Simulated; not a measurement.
# Cr4Hg2C4, a composed functional: a self-consistent calculation at fixed positions

Program: an electronic-structure code (development build), plane waves with its own PAW datasets. The cell is a known structure type with other elements put in, at an estimated volume. It was generated, and needn't be a real material.

## Input

Lengths are in Å, energies in eV and positions fractional. Keys for the starting density, mixing and convergence are left out.

```yaml
crystal:
  lattice:
    - [3.089048, 0.0, 0.0]
    - [1.544524, -5.024303, 0.0]
    - [0.0, 0.0, -7.575419]
  atoms:
    - { symbol: Cr, position: [0.142, 0.716, 0.931] }
    - { symbol: Cr, position: [0.858, 0.284, 0.431] }
    - { symbol: Cr, position: [0.858, 0.284, 0.069] }
    - { symbol: Cr, position: [0.142, 0.716, 0.569] }
    - { symbol: Hg, position: [0.406, 0.188, 0.75] }
    - { symbol: Hg, position: [0.594, 0.812, 0.25] }
    - { symbol: C, position: [0.755, 0.49, 0.75] }
    - { symbol: C, position: [0.245, 0.51, 0.25] }
    - { symbol: C, position: [0.5, 0.0, 0.0] }
    - { symbol: C, position: [0.5, 0.0, 0.5] }
kpoints:
  mp_grid: { grid: [6, 4, 3], shift: [0.5, 0.5, 0.5] }
magnetization:
  spin_polarized: false
scf:
  occupations: { method: fermi_dirac }
  lower_state_search: "off"
hamiltonian:
  pseudopotentials: { kind: paw }
  xc: { exchange: { b88: 0.89, pbe: 0.11 }, correlation: pbe }
basis:
  ecutwfc: 420
```

## Result

- Free energy: -42228.4832 eV per cell, -4222.8483 eV per atom (its zero depends on the PAW datasets)
- Energy extrapolated to zero smearing: -42228.3111 eV per cell
- Valence electrons: 112
- k-points at the start of the run: 24
- Spin: not polarised

Electrons near each atom are the smooth valence density's integral over a sphere (radii in Å: Cr 1.40, Hg 1.40, C 1.06). The spheres may overlap, only waves up to 11 Å⁻¹ are summed, and the values aren't ionic charges.

| Atom | Electrons |
|---|---|
| Cr 1 | 13.42 |
| Cr 2 | 13.42 |
| Cr 3 | 13.42 |
| Cr 4 | 13.42 |
| Hg 5 | 19.14 |
| Hg 6 | 19.14 |
| C 7 | 3.64 |
| C 8 | 3.64 |
| C 9 | 3.87 |
| C 10 | 3.87 |

Long-wave Fourier components of the smooth valence density, as its integral over the cell times exp(-iG·r), in electrons:

| h k l | d, Å | Re | Im |
|---|---|---|---|
| 0 1 0 | 5.024 | 2.55 | 0.00 |
| 0 1 1 | 4.187 | 10.4 | 0.00 |
| 0 1 -1 | 4.187 | -10.4 | 0.00 |
| 0 0 2 | 3.788 | -1.58 | 0.00 |
| 0 1 2 | 3.025 | -5.30 | 0.00 |
| 0 1 -2 | 3.025 | -5.30 | 0.00 |
| 1 0 0 | 2.953 | -1.64 | 0.00 |
| 1 1 0 | 2.953 | -1.64 | 0.00 |
| 1 0 1 | 2.751 | 20.1 | 0.00 |
| 1 0 -1 | 2.751 | -20.1 | 0.00 |
| 1 1 1 | 2.751 | -20.1 | 0.00 |
| 1 1 -1 | 2.751 | 20.1 | 0.00 |
| 0 2 0 | 2.512 | -37.4 | 0.00 |
| 0 2 1 | 2.385 | 18.9 | 0.00 |

This state isn't known to be the ground state.
